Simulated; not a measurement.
# Cs2Au2S2, a composed functional: a self-consistent calculation at fixed positions

Program: an electronic-structure code (development build), plane waves with its own PAW datasets. The cell is a known structure type with other elements put in, then strained and with its atoms displaced. It was generated, and needn't be a real material.

## Input

Lengths are in Å, energies in eV and positions fractional. Keys for the starting density, mixing and convergence are left out.

```yaml
crystal:
  lattice:
    - [3.377868, 4.16936, 0.010105]
    - [3.407634, -4.1937, -0.005115]
    - [-0.004958, -0.012364, -6.713199]
  atoms:
    - { symbol: Cs, position: [0.376681, 0.61989, 0.750158] }
    - { symbol: Cs, position: [0.609837, 0.361582, 0.259476] }
    - { symbol: Au, position: [0.997005, 0.995888, 0.995091] }
    - { symbol: Au, position: [0.998187, 0.993822, 0.501212] }
    - { symbol: S, position: [0.801882, 0.198471, 0.758032] }
    - { symbol: S, position: [0.193748, 0.791541, 0.252573] }
kpoints:
  mp_grid: { grid: [2, 2, 2], shift: [0, 0, 0] }
magnetization:
  spin_polarized: false
scf:
  occupations: { method: cold, width: 0.058 }
hamiltonian:
  pseudopotentials: { kind: paw }
  xc: { preset: r2scan0, exx: 0.221 }
basis:
  ecutwfc: 500
```

## Result

The hybrid ran on the mesh above. Its free energy and density were then corrected to a 4×4×3 mesh, by adding the change that an r2SCAN run showed between the two meshes.

- Free energy: -39510.7483 eV per cell, -6585.1247 eV per atom (its zero depends on the PAW datasets)
- Valence electrons: 68
- k-points at the start of the run: 8
- Spin: not polarised

Electrons near each atom are the smooth valence density's integral over a sphere (radii in Å: Cs 1.40, Au 1.40, S 1.32). The spheres may overlap, only waves up to 11 Å⁻¹ are summed, and the values aren't ionic charges.

| Atom | Electrons |
|---|---|
| Cs 1 | 6.69 |
| Cs 2 | 6.69 |
| Au 3 | 17.94 |
| Au 4 | 17.90 |
| S 5 | 5.44 |
| S 6 | 5.40 |

Long-wave Fourier components of the smooth valence density, as the integral over the cell of the density times exp(-iG·r), in electrons:

| h k l | d, Å | Re | Im |
|---|---|---|---|
| 0 0 1 | 6.713 | -0.24 | 0.66 |
| 0 1 0 | 5.288 | 26.7 | 0.65 |
| 1 0 0 | 5.251 | 26.4 | 0.15 |
| 1 -1 0 | 4.181 | 22.9 | -0.39 |
| 0 1 1 | 4.156 | 0.83 | 0.17 |
| 0 1 -1 | 4.152 | -0.37 | -0.61 |
| 1 0 -1 | 4.143 | 1.30 | -0.55 |
| 1 0 1 | 4.129 | -0.80 | 0.90 |
| 1 -1 -1 | 3.555 | 11.8 | -0.07 |
| 1 -1 1 | 3.543 | -12.0 | 1.36 |
| 1 1 0 | 3.393 | 39.3 | 2.24 |
| 0 0 2 | 3.357 | 11.9 | 1.48 |
| 1 1 -1 | 3.030 | -0.80 | -0.62 |
| 1 1 1 | 3.026 | 0.59 | 0.41 |

This state isn't known to be the ground state.
